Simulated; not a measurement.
# Sr2Ni2Au4, PBE: a self-consistent calculation at fixed positions

Program: an electronic-structure code (development build), plane waves with its own PAW datasets. The cell is a known structure type with other elements put in, then strained and with its atoms displaced. It was generated, and needn't be a real material.

## Input

Lengths are in Å, energies in eV and positions fractional. Keys for the starting density, mixing and convergence are left out.

```yaml
crystal:
  lattice:
    - [4.042949, 0.002239, 0.002645]
    - [2.01636, -9.246913, 0.00306]
    - [-0.002892, 0.000832, -4.410806]
  atoms:
    - { symbol: Sr, position: [0.310973, 0.328542, 0.756732] }
    - { symbol: Sr, position: [0.653119, 0.668108, 0.241335] }
    - { symbol: Ni, position: [0.046309, 0.87477, 0.768091] }
    - { symbol: Ni, position: [0.898053, 0.121551, 0.201344] }
    - { symbol: Au, position: [0.929357, 0.118193, 0.709863] }
    - { symbol: Au, position: [0.077173, 0.879898, 0.250267] }
    - { symbol: Au, position: [0.158313, 0.646373, 0.744032] }
    - { symbol: Au, position: [0.880653, 0.362943, 0.289947] }
kpoints:
  mp_grid: { grid: [5, 2, 4], shift: [0.5, 0.0, 0.0] }
magnetization:
  spin_polarized: false
scf:
  occupations: { method: fermi_dirac }
  lower_state_search: "off"
hamiltonian:
  pseudopotentials: { kind: paw }
  xc: pbe
basis:
  ecutwfc: 420
```

## Result

- Free energy: -71360.3711 eV per cell, -8920.0464 eV per atom (its zero depends on the PAW datasets)
- Energy extrapolated to zero smearing: -71360.2744 eV per cell
- Valence electrons: 132
- k-points at the start of the run: 22
- Spin: not polarised

Electrons near each atom are the smooth valence density's integral over a sphere (radii in Å: Sr 1.40, Ni 1.38, Au 1.40). The spheres may overlap, only waves up to 11 Å⁻¹ are summed, and the values aren't ionic charges.

| Atom | Electrons |
|---|---|
| Sr 1 | 8.29 |
| Sr 2 | 8.27 |
| Ni 3 | 18.83 |
| Ni 4 | 18.50 |
| Au 5 | 18.36 |
| Au 6 | 18.39 |
| Au 7 | 18.19 |
| Au 8 | 18.06 |

Long-wave Fourier components of the smooth valence density, as its integral over the cell times exp(-iG·r), in electrons:

| h k l | d, Å | Re | Im |
|---|---|---|---|
| 0 1 0 | 9.248 | 19.9 | 1.02 |
| 0 2 0 | 4.624 | -10.8 | 0.26 |
| 0 0 1 | 4.411 | -0.92 | 0.60 |
| 0 1 -1 | 3.982 | 17.0 | 2.30 |
| 0 1 1 | 3.981 | -8.46 | 3.25 |
| 1 0 0 | 3.951 | 64.5 | 1.28 |
| 1 1 0 | 3.949 | 54.4 | 3.31 |
| 1 -1 0 | 3.383 | 2.86 | 4.75 |
| 1 2 0 | 3.379 | 14.3 | 8.03 |
| 0 2 -1 | 3.192 | -12.0 | -0.24 |
| 0 2 1 | 3.191 | 12.4 | -4.25 |
| 0 3 0 | 3.083 | -3.21 | -2.48 |
| 1 0 -1 | 2.945 | -26.9 | -2.19 |
| 1 1 -1 | 2.944 | 33.3 | 2.36 |

This state isn't known to be the ground state.
